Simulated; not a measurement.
# Te2I2Bi2H4S2, a composed functional: a self-consistent calculation at fixed positions

Program: an electronic-structure code (development build), plane waves with its own PAW datasets. The cell is a stack of two films. It was generated, and needn't be a real material.

## Input

Lengths are in Å, energies in eV and positions fractional. Keys for the starting density, mixing and convergence are left out.

```yaml
crystal:
  lattice:
    - [4.18185, 0.062198, -0.004646]
    - [-2.144789, -3.679243, 0.078645]
    - [-0.023136, -0.438898, 21.200353]
  atoms:
    - { symbol: Te, position: [0.390947, 0.586081, 0.074205] }
    - { symbol: Te, position: [0.437099, 0.583227, 0.432619] }
    - { symbol: I, position: [0.767436, 0.270035, 0.167163] }
    - { symbol: I, position: [0.846369, 0.258243, 0.534361] }
    - { symbol: Bi, position: [0.062286, 0.90455, 0.265811] }
    - { symbol: Bi, position: [0.094869, 0.908306, 0.621111] }
    - { symbol: H, position: [0.260691, 0.569158, 0.818849] }
    - { symbol: H, position: [0.53076, 0.314875, 0.959694] }
    - { symbol: H, position: [0.6451, 0.342428, 0.760441] }
    - { symbol: H, position: [0.847346, 0.837989, 0.88623] }
    - { symbol: S, position: [0.879191, 0.843834, 0.77806] }
    - { symbol: S, position: [0.151332, 0.526231, 0.93763] }
kpoints:
  mp_grid: { grid: [5, 5, 1], shift: [0.0, 0.5, 0.0] }
magnetization:
  spin_polarized: false
scf:
  occupations: { method: fermi_dirac }
  lower_state_search: "off"
hamiltonian:
  pseudopotentials: { kind: paw }
  xc: { exchange: r2scan, correlation: pbesol }
basis:
  ecutwfc: 500
```

## Result

- Free energy: -55804.3431 eV per cell, -4650.3619 eV per atom (its zero depends on the PAW datasets)
- Energy extrapolated to zero smearing: -55804.2577 eV per cell
- Valence electrons: 112
- k-points at the start of the run: 13
- Spin: not polarised

Electrons near each atom are the smooth valence density's integral over a sphere (radii in Å: Te 1.40, I 1.40, Bi 1.40, H 0.66, S 1.32). The spheres may overlap, only waves up to 11 Å⁻¹ are summed, and the values aren't ionic charges.

| Atom | Electrons |
|---|---|
| Te 1 | 13.94 |
| Te 2 | 13.96 |
| I 3 | 14.99 |
| I 4 | 15.03 |
| Bi 5 | 12.63 |
| Bi 6 | 12.71 |
| H 7 | 0.40 |
| H 8 | 0.40 |
| H 9 | 0.45 |
| H 10 | 0.38 |
| S 11 | 4.90 |
| S 12 | 4.86 |

Long-wave Fourier components of the smooth valence density, as its integral over the cell times exp(-iG·r), in electrons:

| h k l | d, Å | Re | Im |
|---|---|---|---|
| 0 0 1 | 21.186 | -11.8 | -18.2 |
| 0 0 2 | 10.593 | 10.7 | -24.4 |
| 0 0 3 | 7.062 | -18.2 | 4.38 |
| 0 0 4 | 5.297 | -0.27 | -2.04 |
| 0 0 5 | 4.237 | 3.80 | -5.64 |
| 1 -1 0 | 3.674 | -1.24 | 9.10 |
| 0 1 0 | 3.645 | -7.35 | 1.38 |
| 1 -1 -1 | 3.633 | -8.01 | 0.50 |
| 0 1 1 | 3.617 | -13.1 | 8.93 |
| 1 -1 1 | 3.606 | 1.74 | 7.17 |
| 1 0 0 | 3.581 | 9.20 | 1.31 |
| 0 1 -1 | 3.567 | -5.16 | -4.38 |
| 1 0 1 | 3.542 | -6.94 | 3.97 |
| 0 0 6 | 3.531 | -17.6 | 11.2 |

This state isn't known to be the ground state.
